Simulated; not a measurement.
# Y2O8Ga2, r2SCAN: a self-consistent calculation at fixed positions

Program: an electronic-structure code (development build), plane waves with its own PAW datasets. The cell is a slab in vacuum. It was generated, and needn't be a real material.

## Input

Lengths are in Å, energies in eV and positions fractional. Keys for the starting density, mixing and convergence are left out.

```yaml
crystal:
  lattice:
    - [5.094193, 0.0, 0.0]
    - [2.170946, -6.231967, 0.0]
    - [0.0, 0.0, 17.643296]
  atoms:
    - { symbol: "Y", position: [0.319181, 0.319883, 0.23718] }
    - { symbol: "Y", position: [0.229744, 0.544479, 0.033786] }
    - { symbol: O, position: [0.117688, 0.090158, 0.192917] }
    - { symbol: O, position: [0.998087, 0.529262, 0.143626] }
    - { symbol: O, position: [0.865011, 0.907059, 0.051702] }
    - { symbol: O, position: [0.395509, 0.662133, 0.235661] }
    - { symbol: O, position: [0.437154, 0.767199, 0.075152] }
    - { symbol: O, position: [0.555948, 0.333462, 0.125427] }
    - { symbol: O, position: [0.677635, 0.957667, 0.219603] }
    - { symbol: O, position: [0.164878, 0.208473, 0.031086] }
    - { symbol: Ga, position: [0.927283, 0.138878, 0.102302] }
    - { symbol: Ga, position: [0.624505, 0.732798, 0.16778] }
kpoints:
  mp_grid: { grid: [4, 3, 1], shift: [0.0, 0.0, 0.0] }
magnetization:
  spin_polarized: false
scf:
  occupations: { method: gaussian, width: 0.1105 }
  lower_state_search: "off"
hamiltonian:
  pseudopotentials: { kind: paw }
  xc: r2scan
basis:
  ecutwfc: 500
```

## Result

- Free energy: -19844.5956 eV per cell, -1653.7163 eV per atom (its zero depends on the PAW datasets)
- Energy extrapolated to zero smearing: -19844.5414 eV per cell
- Valence electrons: 96
- k-points at the start of the run: 7
- Spin: not polarised

Electrons near each atom are the smooth valence density's integral over a sphere (radii in Å: Y 1.40, O 0.95, Ga 1.40). The spheres may overlap, only waves up to 11 Å⁻¹ are summed, and the values aren't ionic charges.

| Atom | Electrons |
|---|---|
| Y 1 | 8.73 |
| Y 2 | 8.79 |
| O 3 | 5.56 |
| O 4 | 5.60 |
| O 5 | 5.47 |
| O 6 | 5.54 |
| O 7 | 5.56 |
| O 8 | 5.59 |
| O 9 | 5.50 |
| O 10 | 5.52 |
| Ga 11 | 12.87 |
| Ga 12 | 13.01 |

Long-wave Fourier components of the smooth valence density, as its integral over the cell times exp(-iG·r), in electrons:

| h k l | d, Å | Re | Im |
|---|---|---|---|
| 0 0 1 | 17.643 | 56.5 | -63.9 |
| 0 0 2 | 8.822 | -7.09 | -57.4 |
| 0 1 0 | 6.232 | 0.34 | 0.11 |
| 0 0 3 | 5.881 | -20.7 | -14.2 |
| 0 1 1 | 5.876 | 1.74 | -1.14 |
| 0 1 -1 | 5.876 | -0.36 | 0.07 |
| 0 1 2 | 5.090 | 0.89 | -4.43 |
| 0 1 -2 | 5.090 | -0.60 | -0.41 |
| 1 0 0 | 4.811 | -1.22 | -4.99 |
| 1 0 1 | 4.641 | 6.48 | 4.36 |
| 1 0 -1 | 4.641 | 6.75 | -8.91 |
| 1 1 0 | 4.612 | -0.28 | -2.15 |
| 1 1 1 | 4.462 | -0.41 | 0.73 |
| 1 1 -1 | 4.462 | 6.83 | -3.95 |

This state isn't known to be the ground state.
